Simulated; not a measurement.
# Fe2Cs2S4, a composed functional: a self-consistent calculation at fixed positions

Program: an electronic-structure code (development build), plane waves with its own PAW datasets. The cell is a known structure type with other elements put in, then strained and with its atoms displaced. It was generated, and needn't be a real material.

## Input

Lengths are in Å, energies in eV and positions fractional. Keys for the starting density, mixing and convergence are left out.

```yaml
crystal:
  lattice:
    - [3.549712, 5.776621, -0.013393]
    - [3.533913, -5.766719, 0.02046]
    - [2.119861, 0.017819, -5.016572]
  atoms:
    - { symbol: Fe, position: [0.019337, 0.025954, 0.73595] }
    - { symbol: Fe, position: [0.967064, 0.998619, 0.245283] }
    - { symbol: Cs, position: [0.327749, 0.620925, 0.775402] }
    - { symbol: Cs, position: [0.604659, 0.308359, 0.247026] }
    - { symbol: S, position: [0.338377, 0.126147, 0.882405] }
    - { symbol: S, position: [0.884705, 0.67317, 0.595868] }
    - { symbol: S, position: [0.711832, 0.903238, 0.093723] }
    - { symbol: S, position: [0.061284, 0.29231, 0.371337] }
kpoints:
  mp_grid: { grid: [2, 2, 2], shift: [0, 0, 0] }
magnetization:
  spin_polarized: false
scf:
  occupations: { method: fermi_dirac, width: 0.0668 }
hamiltonian:
  pseudopotentials: { kind: paw }
  xc: { preset: r2scan0, exx: 0.104 }
basis:
  ecutwfc: 500
```

## Result

The hybrid ran on the mesh above. Its free energy and density were then corrected to a 3×3×4 mesh, by adding the change that an r2SCAN run showed between the two meshes.

- Free energy: -23967.2124 eV per cell, -2995.9016 eV per atom (its zero depends on the PAW datasets)
- Valence electrons: 74
- k-points at the start of the run: 8
- Spin: not polarised

Electrons near each atom are the smooth valence density's integral over a sphere (radii in Å: Fe 1.40, Cs 1.40, S 1.32). The spheres may overlap, only waves up to 11 Å⁻¹ are summed, and the values aren't ionic charges.

| Atom | Electrons |
|---|---|
| Fe 1 | 15.73 |
| Fe 2 | 16.23 |
| Cs 3 | 6.72 |
| Cs 4 | 6.74 |
| S 5 | 5.31 |
| S 6 | 5.22 |
| S 7 | 5.60 |
| S 8 | 5.47 |

Long-wave Fourier components of the smooth valence density, as its integral over the cell times exp(-iG·r), in electrons:

| h k l | d, Å | Re | Im |
|---|---|---|---|
| 1 -1 0 | 5.772 | 29.5 | 3.23 |
| 1 0 0 | 5.683 | 24.6 | 1.39 |
| 0 1 0 | 5.681 | 25.4 | -4.85 |
| 0 0 1 | 5.019 | 0.44 | -0.23 |
| 1 0 1 | 4.625 | 5.25 | -1.15 |
| 0 1 1 | 4.604 | -2.00 | -2.23 |
| 1 -1 1 | 3.798 | 2.23 | 1.59 |
| 1 -1 -1 | 3.776 | -2.73 | 0.83 |
| 1 1 1 | 3.407 | 5.35 | 1.62 |
| 2 -1 0 | 3.315 | 27.3 | 7.53 |
| 1 -2 0 | 3.314 | 29.2 | 3.65 |
| 1 1 0 | 3.264 | 19.7 | 2.20 |
| 0 1 -1 | 3.258 | 9.16 | 1.70 |
| 1 0 -1 | 3.252 | -16.9 | -0.46 |

This state isn't known to be the ground state.
